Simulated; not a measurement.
# LuPd, r2SCAN: a self-consistent calculation at fixed positions

Program: an electronic-structure code (development build), plane waves with its own PAW datasets. The cell is a known structure type with other elements put in, at an estimated volume. It was generated, and needn't be a real material.

## Input

Lengths are in Å, energies in eV and positions fractional. Keys for the starting density, mixing and convergence are left out.

```yaml
crystal:
  lattice:
    - [0.0, 2.54039098, 2.54039098]
    - [2.54039098, 0.0, 2.54039098]
    - [2.54039098, 2.54039098, 0.0]
  atoms:
    - { symbol: Lu, position: [0.0, 0.0, 0.0] }
    - { symbol: Pd, position: [0.5, 0.5, 0.5] }
kpoints:
  mp_grid: { grid: [6, 6, 6], shift: [0.0, 0.0, 0.0] }
magnetization:
  spin_polarized: false
scf:
  occupations: { method: gaussian, width: 0.2038 }
  lower_state_search: "off"
hamiltonian:
  pseudopotentials: { kind: paw }
  xc: r2scan
basis:
  ecutwfc: 500
```

## Result

- Free energy: -21729.4490 eV per cell, -10864.7245 eV per atom (its zero depends on the PAW datasets)
- Energy extrapolated to zero smearing: -21729.4287 eV per cell
- Valence electrons: 43
- k-points at the start of the run: 16
- Spin: not polarised

Electrons near each atom are the smooth valence density's integral over a sphere (radii in Å: Lu 1.40, Pd 1.40). The spheres may overlap, only waves up to 11 Å⁻¹ are summed, and the values aren't ionic charges.

| Atom | Electrons |
|---|---|
| Lu 1 | 23.51 |
| Pd 2 | 17.95 |

Long-wave Fourier components of the smooth valence density, as the integral over the cell of the density times exp(-iG·r), in electrons:

| h k l | d, Å | Re | Im |
|---|---|---|---|
| 0 0 1 | 2.933 | 5.53 | 0.00 |
| 0 1 0 | 2.933 | 5.53 | 0.00 |
| 1 0 0 | 2.933 | 5.53 | 0.00 |
| 1 1 1 | 2.933 | 5.53 | 0.00 |
| 0 1 1 | 2.540 | 25.5 | 0.00 |
| 1 0 1 | 2.540 | 25.5 | 0.00 |
| 1 1 0 | 2.540 | 25.5 | 0.00 |
| 0 1 -1 | 1.796 | 17.3 | 0.00 |
| 1 0 -1 | 1.796 | 17.3 | 0.00 |
| 1 1 2 | 1.796 | 17.3 | 0.00 |
| 1 2 1 | 1.796 | 17.3 | 0.00 |
| 1 -1 0 | 1.796 | 17.3 | 0.00 |
| 2 1 1 | 1.796 | 17.3 | 0.00 |
| 0 1 2 | 1.532 | 4.47 | 0.00 |

This state isn't known to be the ground state.
